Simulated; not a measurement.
# Na5SRhO2, PBE: a self-consistent calculation at fixed positions

Program: an electronic-structure code (development build), plane waves with its own PAW datasets. The cell is a slab in vacuum. It was generated, and needn't be a real material.

## Input

Lengths are in Å, energies in eV and positions fractional. Keys for the starting density, mixing and convergence are left out.

```yaml
crystal:
  lattice:
    - [9.340199, 0.0, 0.0]
    - [0.007096, 4.627905, 0.0]
    - [0.0, 0.0, 20.14706014]
  atoms:
    - { symbol: Na, position: [0.468737, 0.972879, 0.42189778] }
    - { symbol: S, position: [0.366069, 0.493494, 0.5216641] }
    - { symbol: Na, position: [0.036082, 0.467158, 0.57810222] }
    - { symbol: Na, position: [0.164159, 0.002131, 0.47104225] }
    - { symbol: Na, position: [0.656598, 0.512848, 0.47272247] }
    - { symbol: Na, position: [0.523171, 0.026746, 0.57686343] }
    - { symbol: Rh, position: [0.837924, 0.995094, 0.52347489] }
    - { symbol: O, position: [0.028594, 0.02124, 0.55683058] }
    - { symbol: O, position: [0.675357, 0.992707, 0.47653833] }
kpoints:
  mp_grid: { grid: [2, 4, 1], shift: [0.0, 0.0, 0.0] }
magnetization:
  spin_polarized: true
scf:
  occupations: { method: fermi_dirac }
hamiltonian:
  pseudopotentials: { kind: paw }
  xc: pbe
efield:
  axis: 3
  dipole_correction: true
basis:
  ecutwfc: 420
```

## Result

- Free energy: -15872.9486 eV per cell, -1763.6610 eV per atom (its zero depends on the PAW datasets)
- Energy extrapolated to zero smearing: -15872.8972 eV per cell
- Valence electrons: 80
- k-points at the start of the run: 6
- Spin: collinear
- Total spin moment of the cell: about 1.9 μB

Electrons near each atom are the smooth valence density's integral over a sphere (radii in Å: Na 1.40, S 1.32, Rh 1.40, O 0.95). The spheres may overlap, only waves up to 11 Å⁻¹ are summed, and the values aren't ionic charges. The spin moments are the program's own, from other spheres that don't overlap.

| Atom | Electrons | Spin moment, μB |
|---|---|---|
| Na 1 | 8.28 | 0.00 |
| S 2 | 5.17 | 0.01 |
| Na 3 | 8.33 | 0.00 |
| Na 4 | 8.31 | 0.00 |
| Na 5 | 8.37 | 0.00 |
| Na 6 | 8.22 | 0.00 |
| Rh 7 | 16.64 | 0.86 |
| O 8 | 5.61 | 0.27 |
| O 9 | 5.70 | 0.23 |

Long-wave Fourier components of the smooth valence density, as its integral over the cell times exp(-iG·r), in electrons:

| h k l | d, Å | Re | Im |
|---|---|---|---|
| 0 0 1 | 20.147 | -75.2 | 5.56 |
| 0 0 2 | 10.073 | 62.2 | -9.71 |
| 1 0 0 | 9.340 | -0.89 | 11.2 |
| 1 0 1 | 8.474 | -0.48 | -4.24 |
| 1 0 -1 | 8.474 | 1.18 | -18.4 |
| 1 0 2 | 6.849 | 2.55 | -1.13 |
| 1 0 -2 | 6.849 | -0.45 | 24.2 |
| 0 0 3 | 6.716 | -44.0 | 11.4 |
| 1 0 3 | 5.453 | -4.75 | 4.05 |
| 1 0 -3 | 5.453 | -0.85 | -27.3 |
| 0 0 4 | 5.037 | 24.7 | -10.1 |
| 2 0 0 | 4.670 | 9.67 | -5.65 |
| 0 1 0 | 4.628 | 27.7 | -1.27 |
| 2 0 1 | 4.550 | -7.93 | 10.9 |

This state isn't known to be the ground state.
